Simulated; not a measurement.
# Tl2Ba3Cl2O5, PBE: a self-consistent calculation at fixed positions

Program: an electronic-structure code (development build), plane waves with its own PAW datasets. The cell is strained, with displaced atoms. It was generated, and needn't be a real material.

## Input

Lengths are in Å, energies in eV and positions fractional. Keys for the starting density, mixing and convergence are left out.

```yaml
crystal:
  lattice:
    - [0.017145, 4.418992, -0.02692]
    - [4.323465, 0.017145, -0.032348]
    - [2.264624, 2.296562, -12.295087]
  atoms:
    - { symbol: Tl, position: [0.58629, 0.588195, 0.836153] }
    - { symbol: Tl, position: [0.416529, 0.419517, 0.164232] }
    - { symbol: Ba, position: [0.005047, 0.997767, 0.005286] }
    - { symbol: Ba, position: [0.165113, 0.160627, 0.676773] }
    - { symbol: Ba, position: [0.831786, 0.848338, 0.330846] }
    - { symbol: Cl, position: [0.716424, 0.70777, 0.58127] }
    - { symbol: Cl, position: [0.285931, 0.299143, 0.426579] }
    - { symbol: O, position: [0.517608, 0.497934, 0.997567] }
    - { symbol: O, position: [0.57641, 0.080598, 0.820021] }
    - { symbol: O, position: [0.0939, 0.598802, 0.816442] }
    - { symbol: O, position: [0.407519, 0.916867, 0.180437] }
    - { symbol: O, position: [0.909781, 0.395529, 0.181844] }
kpoints:
  mp_grid: { grid: [4, 4, 2], shift: [0.5, 0.0, 0.0] }
magnetization:
  spin_polarized: false
scf:
  occupations: { method: fermi_dirac }
  lower_state_search: "off"
hamiltonian:
  pseudopotentials: { kind: paw }
  xc: pbe
basis:
  ecutwfc: 420
```

## Result

- Free energy: -45741.6226 eV per cell, -3811.8019 eV per atom (its zero depends on the PAW datasets)
- Energy extrapolated to zero smearing: -45741.6051 eV per cell
- Valence electrons: 100
- k-points at the start of the run: 16
- Spin: not polarised

Electrons near each atom are the smooth valence density's integral over a sphere (radii in Å: Tl 1.40, Ba 1.40, Cl 1.28, O 0.95). The spheres may overlap, only waves up to 11 Å⁻¹ are summed, and the values aren't ionic charges.

| Atom | Electrons |
|---|---|
| Tl 1 | 11.60 |
| Tl 2 | 11.53 |
| Ba 3 | 7.31 |
| Ba 4 | 7.38 |
| Ba 5 | 7.36 |
| Cl 6 | 6.25 |
| Cl 7 | 6.24 |
| O 8 | 5.73 |
| O 9 | 5.62 |
| O 10 | 5.60 |
| O 11 | 5.61 |
| O 12 | 5.60 |

Long-wave Fourier components of the smooth valence density, as its integral over the cell times exp(-iG·r), in electrons:

| h k l | d, Å | Re | Im |
|---|---|---|---|
| 0 0 1 | 12.264 | 17.3 | 0.30 |
| 0 0 2 | 6.132 | -13.7 | -0.31 |
| 1 0 1 | 4.358 | -12.3 | -0.17 |
| 1 0 0 | 4.339 | -12.3 | 0.04 |
| 0 1 1 | 4.268 | -13.1 | -0.19 |
| 0 1 0 | 4.246 | -11.4 | 0.18 |
| 0 0 3 | 4.088 | -18.0 | -1.02 |
| 1 0 2 | 3.908 | -4.34 | 0.04 |
| 1 0 -1 | 3.867 | -4.84 | 0.50 |
| 0 1 2 | 3.846 | -5.83 | -0.11 |
| 0 1 -1 | 3.798 | -2.29 | 0.31 |
| 1 0 3 | 3.304 | 7.33 | 0.43 |
| 0 1 3 | 3.268 | 7.75 | -0.37 |
| 1 0 -2 | 3.263 | 7.73 | 1.33 |

This state isn't known to be the ground state.
